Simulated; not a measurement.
# Bi2Gd2Zr2, PBE +U: a self-consistent calculation at fixed positions

Program: an electronic-structure code (development build), plane waves with its own PAW datasets. The cell is a known structure type with other elements put in, at an estimated volume. It was generated, and needn't be a real material.

## Input

Lengths are in Å, energies in eV and positions fractional. Keys for the starting density, mixing and convergence are left out.

```yaml
crystal:
  lattice:
    - [4.14754, 0.0, 0.0]
    - [0.0, 4.14754, 0.0]
    - [0.0, 0.0, 8.775541]
  atoms:
    - { symbol: Bi, position: [0.0, 0.0, 0.0] }
    - { symbol: Bi, position: [0.5, 0.5, 0.0] }
    - { symbol: Gd, position: [0.0, 0.5, 0.28294] }
    - { symbol: Gd, position: [0.5, 0.0, 0.71706] }
    - { symbol: Zr, position: [0.0, 0.5, 0.6271] }
    - { symbol: Zr, position: [0.5, 0.0, 0.3729] }
kpoints:
  mp_grid: { grid: [4, 4, 2], shift: [0.5, 0.5, 0.0] }
magnetization:
  spin_polarized: false
scf:
  occupations: { method: fermi_dirac, width: 0.0338 }
hamiltonian:
  pseudopotentials: { kind: paw }
  xc: pbe
  hubbard:
    projectors: all-electron-ortho-atomic
    sites: [{ species: Gd, l: f, u_eff: 5.48 }]
basis:
  ecutwfc: 420
```

## Result

- Free energy: -51804.8950 eV per cell, -8634.1492 eV per atom (its zero depends on the PAW datasets)
- Energy extrapolated to zero smearing: -51804.8861 eV per cell
- Valence electrons: 90
- k-points at the start of the run: 16 (the crystal's symmetry wasn't imposed)
- Spin: not polarised

Electrons near each atom are the smooth valence density's integral over a sphere (radii in Å: Bi 1.40, Gd 1.40, Zr 1.40). The spheres may overlap, only waves up to 11 Å⁻¹ are summed, and the values aren't ionic charges.

| Atom | Electrons |
|---|---|
| Bi 1 | 13.06 |
| Bi 2 | 13.06 |
| Gd 3 | 16.20 |
| Gd 4 | 16.20 |
| Zr 5 | 10.02 |
| Zr 6 | 10.02 |

Eigenvalues of the Hubbard occupation matrices (for one spin):

- Gd 3 4f: 0.00 0.00 0.00 0.97 0.97 0.97 0.97
- Gd 4 4f: 0.00 0.00 0.00 0.97 0.97 0.97 0.97

Long-wave Fourier components of the smooth valence density, as its integral over the cell times exp(-iG·r), in electrons:

| h k l | d, Å | Re | Im |
|---|---|---|---|
| 0 0 1 | 8.775 | 5.36 | 0.00 |
| 0 0 2 | 4.388 | -3.73 | 0.00 |
| 0 1 1 | 3.750 | 0.01 | 13.9 |
| 0 1 -1 | 3.750 | -0.01 | -13.9 |
| 1 0 1 | 3.750 | 0.01 | -13.9 |
| 1 0 -1 | 3.750 | -0.01 | 13.9 |
| 0 1 2 | 3.014 | -0.01 | 3.28 |
| 0 1 -2 | 3.014 | 0.01 | -3.28 |
| 1 0 2 | 3.014 | -0.01 | -3.28 |
| 1 0 -2 | 3.014 | 0.01 | 3.28 |
| 1 1 0 | 2.933 | -16.6 | 0.00 |
| 1 -1 0 | 2.933 | -16.6 | -0.04 |
| 0 0 3 | 2.925 | 35.6 | 0.00 |
| 1 1 1 | 2.781 | 25.9 | 0.00 |

A later search on this cell and these settings reached a lower state, so the state above isn't the ground state.
